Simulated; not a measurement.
# Al2V4O8, PBE: a self-consistent calculation at fixed positions

Program: an electronic-structure code (development build), plane waves with its own PAW datasets. The cell is strained, with displaced atoms. It was generated, and needn't be a real material.

## Input

Lengths are in Å, energies in eV and positions fractional. Keys for the starting density, mixing and convergence are left out.

```yaml
crystal:
  lattice:
    - [-0.085111, 3.902059, 4.125125]
    - [4.09174, -0.1111, 4.151114]
    - [4.202105, 4.038414, -0.221466]
  atoms:
    - { symbol: Al, position: [0.003967, 0.009783, 0.95674] }
    - { symbol: Al, position: [0.238638, 0.249383, 0.238745] }
    - { symbol: V, position: [0.611869, 0.620406, 0.610003] }
    - { symbol: V, position: [0.110936, 0.647021, 0.618798] }
    - { symbol: V, position: [0.6237, 0.602938, 0.117398] }
    - { symbol: V, position: [0.62446, 0.134869, 0.602072] }
    - { symbol: O, position: [0.363372, 0.386728, 0.354932] }
    - { symbol: O, position: [0.339964, 0.906622, 0.897341] }
    - { symbol: O, position: [0.38849, 0.378314, 0.859996] }
    - { symbol: O, position: [0.856366, 0.382539, 0.86018] }
    - { symbol: O, position: [0.840145, 0.432872, 0.352683] }
    - { symbol: O, position: [0.874551, 0.854238, 0.913327] }
    - { symbol: O, position: [0.379335, 0.854687, 0.395142] }
    - { symbol: O, position: [0.873277, 0.860288, 0.377736] }
kpoints:
  mp_grid: { grid: [4, 4, 4], shift: [0.5, 0.5, 0.5] }
magnetization:
  spin_polarized: false
scf:
  occupations: { method: fermi_dirac }
  lower_state_search: "off"
hamiltonian:
  pseudopotentials: { kind: paw }
  xc: pbe
basis:
  ecutwfc: 420
```

## Result

- Free energy: -17273.3605 eV per cell, -1233.8115 eV per atom (its zero depends on the PAW datasets)
- Energy extrapolated to zero smearing: -17273.1919 eV per cell
- Valence electrons: 106
- k-points at the start of the run: 32
- Spin: not polarised

Electrons near each atom are the smooth valence density's integral over a sphere (radii in Å: Al 1.40, V 1.40, O 0.95). The spheres may overlap, only waves up to 11 Å⁻¹ are summed, and the values aren't ionic charges.

| Atom | Electrons |
|---|---|
| Al 1 | 5.10 |
| Al 2 | 3.31 |
| V 3 | 13.32 |
| V 4 | 12.67 |
| V 5 | 12.91 |
| V 6 | 12.40 |
| O 7 | 5.80 |
| O 8 | 5.83 |
| O 9 | 5.76 |
| O 10 | 5.81 |
| O 11 | 5.85 |
| O 12 | 5.86 |
| O 13 | 5.83 |
| O 14 | 5.73 |

Long-wave Fourier components of the smooth valence density, as the integral over the cell of the density times exp(-iG·r), in electrons:

| h k l | d, Å | Re | Im |
|---|---|---|---|
| 0 0 1 | 4.971 | -14.0 | 11.0 |
| 0 1 0 | 4.805 | -16.4 | 15.3 |
| 1 0 0 | 4.756 | -14.1 | 14.1 |
| 1 1 1 | 4.634 | -11.6 | -12.1 |
| 1 1 0 | 4.240 | 3.35 | 0.12 |
| 0 1 1 | 4.186 | 1.82 | -0.30 |
| 1 0 1 | 4.021 | 3.56 | 0.16 |
| 1 0 -1 | 3.050 | 1.09 | -1.46 |
| 0 1 -1 | 3.008 | 0.21 | -3.42 |
| 1 2 1 | 2.913 | -0.17 | -4.20 |
| 1 1 2 | 2.906 | 1.23 | -2.40 |
| 1 -1 0 | 2.894 | 1.98 | -7.86 |
| 2 1 1 | 2.834 | 0.76 | -1.32 |
| 1 1 -1 | 2.620 | 9.26 | -12.4 |

This state isn't known to be the ground state.
